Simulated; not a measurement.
# RhCs2F6, PBEsol: a self-consistent calculation at fixed positions

Program: an electronic-structure code (development build), plane waves with its own PAW datasets. The cell is a known structure type with other elements put in, at an estimated volume. It was generated, and needn't be a real material.

## Input

Lengths are in Å, energies in eV and positions fractional. Keys for the starting density, mixing and convergence are left out.

```yaml
crystal:
  lattice:
    - [6.266791, 0.0, 0.0]
    - [-3.133396, 5.427203, 0.0]
    - [0.0, 0.0, 5.028211]
  atoms:
    - { symbol: Rh, position: [0.0, 0.0, 0.5] }
    - { symbol: Cs, position: [0.6667, 0.3333, 0.19957] }
    - { symbol: Cs, position: [0.3333, 0.6667, 0.80043] }
    - { symbol: F, position: [0.1497, 0.2995, 0.2862] }
    - { symbol: F, position: [0.7005, 0.8502, 0.2862] }
    - { symbol: F, position: [0.1498, 0.8503, 0.2862] }
    - { symbol: F, position: [0.2995, 0.1497, 0.7138] }
    - { symbol: F, position: [0.8502, 0.7005, 0.7138] }
    - { symbol: F, position: [0.8503, 0.1498, 0.7138] }
kpoints:
  mp_grid: { grid: [4, 4, 4], shift: [0.0, 0.0, 0.5] }
magnetization:
  spin_polarized: false
scf:
  occupations: { method: cold, width: 0.2512 }
  lower_state_search: "off"
hamiltonian:
  pseudopotentials: { kind: paw }
  xc: pbesol
basis:
  ecutwfc: 420
```

## Result

- Free energy: -22316.2237 eV per cell, -2479.5804 eV per atom (its zero depends on the PAW datasets)
- Energy extrapolated to zero smearing: -22316.2073 eV per cell
- Valence electrons: 77
- k-points at the start of the run: 20
- Spin: not polarised

Electrons near each atom are the smooth valence density's integral over a sphere (radii in Å: Rh 1.40, Cs 1.40, F 0.96). The spheres may overlap, only waves up to 11 Å⁻¹ are summed, and the values aren't ionic charges.

| Atom | Electrons |
|---|---|
| Rh 1 | 16.77 |
| Cs 2 | 6.69 |
| Cs 3 | 6.69 |
| F 4 | 6.66 |
| F 5 | 6.66 |
| F 6 | 6.66 |
| F 7 | 6.66 |
| F 8 | 6.66 |
| F 9 | 6.66 |

Long-wave Fourier components of the smooth valence density, as the integral over the cell of the density times exp(-iG·r), in electrons:

| h k l | d, Å | Re | Im |
|---|---|---|---|
| 0 1 0 | 5.427 | 19.5 | 0.00 |
| 1 0 0 | 5.427 | 19.5 | 0.00 |
| 1 -1 0 | 5.427 | 19.5 | 0.00 |
| 0 0 1 | 5.028 | -18.9 | 0.00 |
| 0 1 1 | 3.688 | -14.8 | 0.00 |
| 0 1 -1 | 3.688 | -16.3 | 0.00 |
| 1 0 1 | 3.688 | -16.3 | 0.00 |
| 1 0 -1 | 3.688 | -14.8 | 0.00 |
| 1 -1 1 | 3.688 | -14.8 | 0.00 |
| 1 -1 -1 | 3.688 | -16.4 | 0.00 |
| 1 1 0 | 3.133 | 7.20 | -0.01 |
| 1 -2 0 | 3.133 | 7.20 | -0.01 |
| 2 -1 0 | 3.133 | 7.20 | 0.01 |
| 0 2 0 | 2.714 | -7.50 | 0.00 |

This state isn't known to be the ground state.
